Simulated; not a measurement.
# Cs2IrO2, r2SCAN: a self-consistent calculation at fixed positions

Program: an electronic-structure code (development build), plane waves with its own PAW datasets. The cell is a known structure type with other elements put in, at an estimated volume. It was generated, and needn't be a real material.

## Input

Lengths are in Å, energies in eV and positions fractional. Keys for the starting density, mixing and convergence are left out.

```yaml
crystal:
  lattice:
    - [0.0, 4.30879931, 0.0]
    - [4.30879931, 0.0, 0.0]
    - [2.15439965, 2.15439965, -6.99732919]
  atoms:
    - { symbol: Cs, position: [0.6574, 0.6574, 0.6852] }
    - { symbol: Cs, position: [0.3426, 0.3426, 0.3148] }
    - { symbol: Ir, position: [0.0, 0.0, 0.0] }
    - { symbol: O, position: [0.8686, 0.8686, 0.2628] }
    - { symbol: O, position: [0.1314, 0.1314, 0.7372] }
kpoints:
  mp_grid: { grid: [5, 5, 3], shift: [0.5, 0.5, 0.0] }
magnetization:
  spin_polarized: false
scf:
  occupations: { method: fermi_dirac }
  lower_state_search: "off"
hamiltonian:
  pseudopotentials: { kind: paw }
  xc: r2scan
basis:
  ecutwfc: 500
```

## Result

- Free energy: -24457.5070 eV per cell, -4891.5014 eV per atom (its zero depends on the PAW datasets)
- Energy extrapolated to zero smearing: -24457.3995 eV per cell
- Valence electrons: 47
- k-points at the start of the run: 24
- Spin: not polarised

Electrons near each atom are the smooth valence density's integral over a sphere (radii in Å: Cs 1.40, Ir 1.40, O 0.95). The spheres may overlap, only waves up to 11 Å⁻¹ are summed, and the values aren't ionic charges.

| Atom | Electrons |
|---|---|
| Cs 1 | 6.70 |
| Cs 2 | 6.70 |
| Ir 3 | 16.31 |
| O 4 | 5.66 |
| O 5 | 5.66 |

Long-wave Fourier components of the smooth valence density, as its integral over the cell times exp(-iG·r), in electrons:

| h k l | d, Å | Re | Im |
|---|---|---|---|
| 0 0 1 | 6.997 | 8.82 | 0.00 |
| 0 1 0 | 4.118 | 14.3 | 0.00 |
| 0 1 1 | 4.118 | 14.3 | 0.00 |
| 1 0 0 | 4.118 | 14.3 | 0.00 |
| 1 0 1 | 4.118 | 14.3 | 0.00 |
| 0 0 2 | 3.499 | -3.51 | 0.00 |
| 0 1 -1 | 3.165 | 9.59 | 0.00 |
| 1 0 -1 | 3.165 | 9.59 | 0.00 |
| 0 1 2 | 3.165 | 9.59 | 0.00 |
| 1 0 2 | 3.165 | 9.59 | 0.00 |
| 1 1 1 | 3.047 | 25.1 | 0.00 |
| 1 -1 0 | 3.047 | 25.1 | 0.00 |
| 1 1 0 | 2.793 | 6.21 | 0.00 |
| 1 1 2 | 2.793 | 6.21 | 0.00 |

This state isn't known to be the ground state.
